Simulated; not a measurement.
# CuNiSb2, HSE06: a self-consistent calculation at fixed positions

Program: an electronic-structure code (development build), plane waves with its own PAW datasets. The cell is strained, with displaced atoms. It was generated, and needn't be a real material.

## Input

Lengths are in Å, energies in eV and positions fractional. Keys for the starting density, mixing and convergence are left out.

```yaml
crystal:
  lattice:
    - [4.077582, -0.008118, 0.007207]
    - [-2.045821, 3.552582, 0.017]
    - [0.009141, 0.030175, 5.152171]
  atoms:
    - { symbol: Cu, position: [0.022339, 0.96772, 0.00763] }
    - { symbol: Ni, position: [0.024729, 0.066247, 0.498684] }
    - { symbol: Sb, position: [0.249698, 0.60669, 0.293798] }
    - { symbol: Sb, position: [0.786434, 0.349765, 0.743281] }
kpoints:
  mp_grid: { grid: [3, 3, 2], shift: [0, 0, 0] }
magnetization:
  spin_polarized: false
scf:
  occupations: { method: fermi_dirac }
hamiltonian:
  pseudopotentials: { kind: paw }
  xc: hse06
basis:
  ecutwfc: 420
```

## Result

The hybrid ran on the mesh above. Its free energy and density were then corrected to a 5×5×4 mesh, by adding the change that a PBE run showed between the two meshes.

- Free energy: -25438.6552 eV per cell, -6359.6638 eV per atom (its zero depends on the PAW datasets)
- Valence electrons: 67
- k-points at the start of the run: 10
- Spin: not polarised

Electrons near each atom are the smooth valence density's integral over a sphere (radii in Å: Cu 1.40, Ni 1.38, Sb 1.40). The spheres may overlap, only waves up to 11 Å⁻¹ are summed, and the values aren't ionic charges.

| Atom | Electrons |
|---|---|
| Cu 1 | 18.68 |
| Ni 2 | 18.24 |
| Sb 3 | 13.35 |
| Sb 4 | 13.29 |

Long-wave Fourier components of the smooth valence density, as the integral over the cell of the density times exp(-iG·r), in electrons:

| h k l | d, Å | Re | Im |
|---|---|---|---|
| 0 0 1 | 5.152 | -2.91 | -0.52 |
| 0 1 0 | 3.548 | 15.0 | -4.74 |
| 1 -1 0 | 3.542 | 13.5 | 2.53 |
| 1 0 0 | 3.529 | 32.2 | -4.71 |
| 0 1 1 | 2.938 | 16.2 | 7.97 |
| 1 0 1 | 2.924 | -16.1 | 3.24 |
| 1 -1 -1 | 2.922 | -7.36 | -6.60 |
| 1 -1 1 | 2.915 | 11.9 | -13.6 |
| 0 1 -1 | 2.906 | -8.41 | 6.63 |
| 1 0 -1 | 2.900 | 17.6 | 0.93 |
| 0 0 2 | 2.576 | 11.8 | 2.33 |
| 0 1 2 | 2.096 | 27.1 | -3.60 |
| 1 0 2 | 2.090 | 24.7 | -5.12 |
| 1 -1 -2 | 2.086 | 33.5 | -0.44 |

This state isn't known to be the ground state. Spin polarisation was switched off, and a magnetic state may lie much lower.
